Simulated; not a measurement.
# BaNiSm2O5, RPBE: a self-consistent calculation at fixed positions

Program: an electronic-structure code (development build), plane waves with its own PAW datasets. The cell is a known structure type with other elements put in, at an estimated volume. It was generated, and needn't be a real material.

## Input

Lengths are in Å, energies in eV and positions fractional. Keys for the starting density, mixing and convergence are left out.

```yaml
crystal:
  lattice:
    - [0.0, 5.907533, 0.0]
    - [3.855123, 0.0, 0.0]
    - [1.927562, 2.953767, -5.799957]
  atoms:
    - { symbol: Ba, position: [0.0, 0.0, 0.0] }
    - { symbol: Ni, position: [0.5, 0.5, 0.0] }
    - { symbol: Sm, position: [0.7025, 0.2025, 0.595] }
    - { symbol: Sm, position: [0.2975, 0.7975, 0.405] }
    - { symbol: O, position: [0.111, 0.3512, 0.2976] }
    - { symbol: O, position: [0.5914, 0.3512, 0.2976] }
    - { symbol: O, position: [0.889, 0.6488, 0.7024] }
    - { symbol: O, position: [0.4086, 0.6488, 0.7024] }
    - { symbol: O, position: [0.5, 0.0, 0.0] }
kpoints:
  mp_grid: { grid: [4, 5, 3], shift: [0.5, 0.0, 0.0] }
magnetization:
  spin_polarized: false
scf:
  occupations: { method: fermi_dirac }
  lower_state_search: "off"
hamiltonian:
  pseudopotentials: { kind: paw }
  xc: rpbe
basis:
  ecutwfc: 420
```

## Result

- Free energy: -31160.8892 eV per cell, -3462.3210 eV per atom (its zero depends on the PAW datasets)
- Energy extrapolated to zero smearing: -31160.1622 eV per cell
- Valence electrons: 90
- k-points at the start of the run: 30
- Spin: not polarised

Electrons near each atom are the smooth valence density's integral over a sphere (radii in Å: Ba 1.40, Ni 1.38, Sm 1.40, O 0.95). The spheres may overlap, only waves up to 11 Å⁻¹ are summed, and the values aren't ionic charges.

| Atom | Electrons |
|---|---|
| Ba 1 | 7.34 |
| Ni 2 | 17.82 |
| Sm 3 | 13.80 |
| Sm 4 | 13.80 |
| O 5 | 5.62 |
| O 6 | 5.62 |
| O 7 | 5.62 |
| O 8 | 5.62 |
| O 9 | 5.72 |

Long-wave Fourier components of the smooth valence density, as its integral over the cell times exp(-iG·r), in electrons:

| h k l | d, Å | Re | Im |
|---|---|---|---|
| 0 0 1 | 5.800 | 0.91 | 0.00 |
| 1 0 0 | 5.264 | -23.3 | 0.00 |
| 1 0 1 | 5.264 | -23.3 | 0.00 |
| 0 1 0 | 3.658 | -11.0 | 0.00 |
| 0 1 1 | 3.658 | -11.0 | 0.00 |
| 1 0 2 | 3.235 | 0.86 | 0.00 |
| 1 0 -1 | 3.235 | 0.86 | 0.00 |
| 1 1 1 | 3.228 | -4.38 | 0.00 |
| 1 -1 0 | 3.228 | -4.38 | 0.00 |
| 2 0 1 | 2.954 | 20.4 | 0.00 |
| 0 0 2 | 2.900 | 12.5 | 0.00 |
| 1 1 0 | 2.821 | 25.1 | 0.00 |
| 1 -1 1 | 2.821 | 25.1 | 0.00 |
| 1 1 2 | 2.821 | 25.1 | 0.00 |

This state isn't known to be the ground state.
